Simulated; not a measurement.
# YNaS2, revPBE0: a self-consistent calculation at fixed positions

Program: an electronic-structure code (development build), plane waves with its own PAW datasets. The cell is strained, with displaced atoms. It was generated, and needn't be a real material.

## Input

Lengths are in Å, energies in eV and positions fractional. Keys for the starting density, mixing and convergence are left out.

```yaml
crystal:
  lattice:
    - [3.813866, 0.005338, -0.001413]
    - [-1.90231, 3.311901, 0.009063]
    - [-1.907754, 1.118323, 6.448964]
  atoms:
    - { symbol: "Y", position: [0.482609, 0.465, 0.488186] }
    - { symbol: Na, position: [0.0152, 0.983585, 0.982232] }
    - { symbol: S, position: [0.229723, 0.721135, 0.727624] }
    - { symbol: S, position: [0.769486, 0.221563, 0.283671] }
kpoints:
  mp_grid: { grid: [3, 3, 2], shift: [0, 0, 0] }
magnetization:
  spin_polarized: false
scf:
  occupations: { method: fermi_dirac }
hamiltonian:
  pseudopotentials: { kind: paw }
  xc: revpbe0
basis:
  ecutwfc: 420
```

## Result

The hybrid ran on the mesh above. Its free energy and density were then corrected to a 6×6×3 mesh, by adding the change that a revPBE run showed between the two meshes.

- Free energy: -7159.5618 eV per cell, -1789.8904 eV per atom (its zero depends on the PAW datasets)
- Valence electrons: 32
- k-points at the start of the run: 10
- Spin: not polarised

Electrons near each atom are the smooth valence density's integral over a sphere (radii in Å: Y 1.40, Na 1.40, S 1.32). The spheres may overlap, only waves up to 11 Å⁻¹ are summed, and the values aren't ionic charges.

| Atom | Electrons |
|---|---|
| Y 1 | 9.00 |
| Na 2 | 8.32 |
| S 3 | 5.52 |
| S 4 | 5.58 |

Long-wave Fourier components of the smooth valence density, as its integral over the cell times exp(-iG·r), in electrons:

| h k l | d, Å | Re | Im |
|---|---|---|---|
| 0 0 1 | 6.445 | -2.61 | 0.35 |
| 0 1 0 | 3.264 | 1.27 | -0.55 |
| 1 0 0 | 3.263 | 1.98 | -1.28 |
| 1 -1 -1 | 3.256 | 1.28 | -1.11 |
| 0 0 2 | 3.223 | 6.60 | 2.79 |
| 0 1 1 | 3.140 | 6.17 | 2.22 |
| 1 0 -1 | 3.130 | 6.27 | -1.43 |
| 1 -1 0 | 3.122 | 6.39 | -0.92 |
| 1 0 1 | 2.733 | 15.3 | 0.80 |
| 1 -1 -2 | 2.731 | 14.8 | -4.28 |
| 0 1 -1 | 2.727 | 15.4 | 1.58 |
| 0 1 2 | 2.523 | 3.24 | 0.61 |
| 1 0 -2 | 2.512 | 2.54 | -1.72 |
| 1 -1 1 | 2.507 | 3.06 | -0.62 |

This state isn't known to be the ground state.
